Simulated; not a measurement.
# Rh2Zr4, PBE: a self-consistent calculation at fixed positions

Program: an electronic-structure code (development build), plane waves with its own PAW datasets. The cell is a known structure type with other elements put in, at an estimated volume. It was generated, and needn't be a real material.

## Input

Lengths are in Å, energies in eV and positions fractional. Keys for the starting density, mixing and convergence are left out.

```yaml
crystal:
  lattice:
    - [-3.213932, 3.213932, 2.816783]
    - [3.213932, -3.213932, 2.816783]
    - [3.213932, 3.213932, -2.816783]
  atoms:
    - { symbol: Rh, position: [0.25, 0.25, 0.0] }
    - { symbol: Rh, position: [0.75, 0.75, 0.0] }
    - { symbol: Zr, position: [0.6728, 0.1728, 0.8456] }
    - { symbol: Zr, position: [0.1728, 0.3272, 0.5] }
    - { symbol: Zr, position: [0.3272, 0.8272, 0.1544] }
    - { symbol: Zr, position: [0.8272, 0.6728, 0.5] }
kpoints:
  mp_grid: { grid: [4, 4, 4], shift: [0.0, 0.0, 0.0] }
magnetization:
  spin_polarized: false
scf:
  occupations: { method: fermi_dirac }
  lower_state_search: "off"
hamiltonian:
  pseudopotentials: { kind: paw }
  xc: pbe
basis:
  ecutwfc: 420
```

## Result

- Free energy: -29544.4916 eV per cell, -4924.0819 eV per atom (its zero depends on the PAW datasets)
- Energy extrapolated to zero smearing: -29544.3767 eV per cell
- Valence electrons: 82
- k-points at the start of the run: 13
- Spin: not polarised

Electrons near each atom are the smooth valence density's integral over a sphere (radii in Å: Rh 1.40, Zr 1.40). The spheres may overlap, only waves up to 11 Å⁻¹ are summed, and the values aren't ionic charges.

| Atom | Electrons |
|---|---|
| Rh 1 | 16.58 |
| Rh 2 | 16.58 |
| Zr 3 | 10.11 |
| Zr 4 | 10.11 |
| Zr 5 | 10.11 |
| Zr 6 | 10.11 |

Long-wave Fourier components of the smooth valence density, as its integral over the cell times exp(-iG·r), in electrons:

| h k l | d, Å | Re | Im |
|---|---|---|---|
| 0 0 1 | 4.545 | 20.1 | 0.00 |
| 1 -1 0 | 4.545 | 20.1 | 0.00 |
| 1 -1 1 | 3.214 | 8.21 | 0.00 |
| 1 -1 -1 | 3.214 | 8.21 | 0.00 |
| 1 1 -1 | 2.817 | 1.50 | 0.00 |
| 0 1 1 | 2.561 | 14.0 | 0.00 |
| 0 1 -2 | 2.561 | -14.0 | 0.00 |
| 1 0 1 | 2.561 | -14.0 | 0.00 |
| 1 0 -2 | 2.561 | 14.0 | 0.00 |
| 1 -2 0 | 2.561 | -14.0 | 0.00 |
| 1 -2 1 | 2.561 | 14.0 | 0.00 |
| 2 -1 0 | 2.561 | 14.0 | 0.00 |
| 2 -1 -1 | 2.561 | -14.0 | 0.00 |
| 0 2 -1 | 2.394 | -20.7 | 0.00 |

This state isn't known to be the ground state.
